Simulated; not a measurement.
# P2Rh2Be, r2SCAN: a self-consistent calculation at fixed positions

Program: an electronic-structure code (development build), plane waves with its own PAW datasets. The cell is a known structure type with other elements put in, at an estimated volume. It was generated, and needn't be a real material.

## Input

Lengths are in Å, energies in eV and positions fractional. Keys for the starting density, mixing and convergence are left out.

```yaml
crystal:
  lattice:
    - [0.0, 3.485209, 0.0]
    - [3.485209, 0.0, 0.0]
    - [1.742604, 1.742604, -5.551957]
  atoms:
    - { symbol: P, position: [0.3523, 0.3523, 0.2954] }
    - { symbol: P, position: [0.6477, 0.6477, 0.7046] }
    - { symbol: Rh, position: [0.75, 0.25, 0.5] }
    - { symbol: Rh, position: [0.25, 0.75, 0.5] }
    - { symbol: Be, position: [0.0, 0.0, 0.0] }
kpoints:
  mp_grid: { grid: [5, 5, 3], shift: [0.5, 0.5, 0.0] }
magnetization:
  spin_polarized: false
scf:
  occupations: { method: fermi_dirac }
  lower_state_search: "off"
hamiltonian:
  pseudopotentials: { kind: paw }
  xc: r2scan
basis:
  ecutwfc: 500
```

## Result

- Free energy: -14437.1533 eV per cell, -2887.4307 eV per atom (its zero depends on the PAW datasets)
- Energy extrapolated to zero smearing: -14437.1395 eV per cell
- Valence electrons: 46
- k-points at the start of the run: 24
- Spin: not polarised

Electrons near each atom are the smooth valence density's integral over a sphere (radii in Å: P 1.39, Rh 1.40, Be 1.31). The spheres may overlap, only waves up to 11 Å⁻¹ are summed, and the values aren't ionic charges.

| Atom | Electrons |
|---|---|
| P 1 | 6.52 |
| P 2 | 6.52 |
| Rh 3 | 17.98 |
| Rh 4 | 17.98 |
| Be 5 | 1.11 |

Long-wave Fourier components of the smooth valence density, as its integral over the cell times exp(-iG·r), in electrons:

| h k l | d, Å | Re | Im |
|---|---|---|---|
| 0 0 1 | 5.552 | -30.1 | 0.00 |
| 0 1 0 | 3.325 | -2.13 | 0.00 |
| 0 1 1 | 3.325 | -2.13 | 0.00 |
| 1 0 0 | 3.325 | -2.13 | 0.00 |
| 1 0 1 | 3.325 | -2.13 | 0.00 |
| 0 0 2 | 2.776 | 17.9 | 0.00 |
| 0 1 2 | 2.537 | 2.35 | 0.00 |
| 0 1 -1 | 2.537 | 2.35 | 0.00 |
| 1 0 2 | 2.537 | 2.35 | 0.00 |
| 1 0 -1 | 2.537 | 2.35 | 0.00 |
| 1 1 1 | 2.464 | -15.6 | 0.00 |
| 1 -1 0 | 2.464 | -15.6 | 0.00 |
| 1 1 2 | 2.252 | 15.5 | 0.00 |
| 1 1 0 | 2.252 | 15.5 | 0.00 |

This state isn't known to be the ground state.
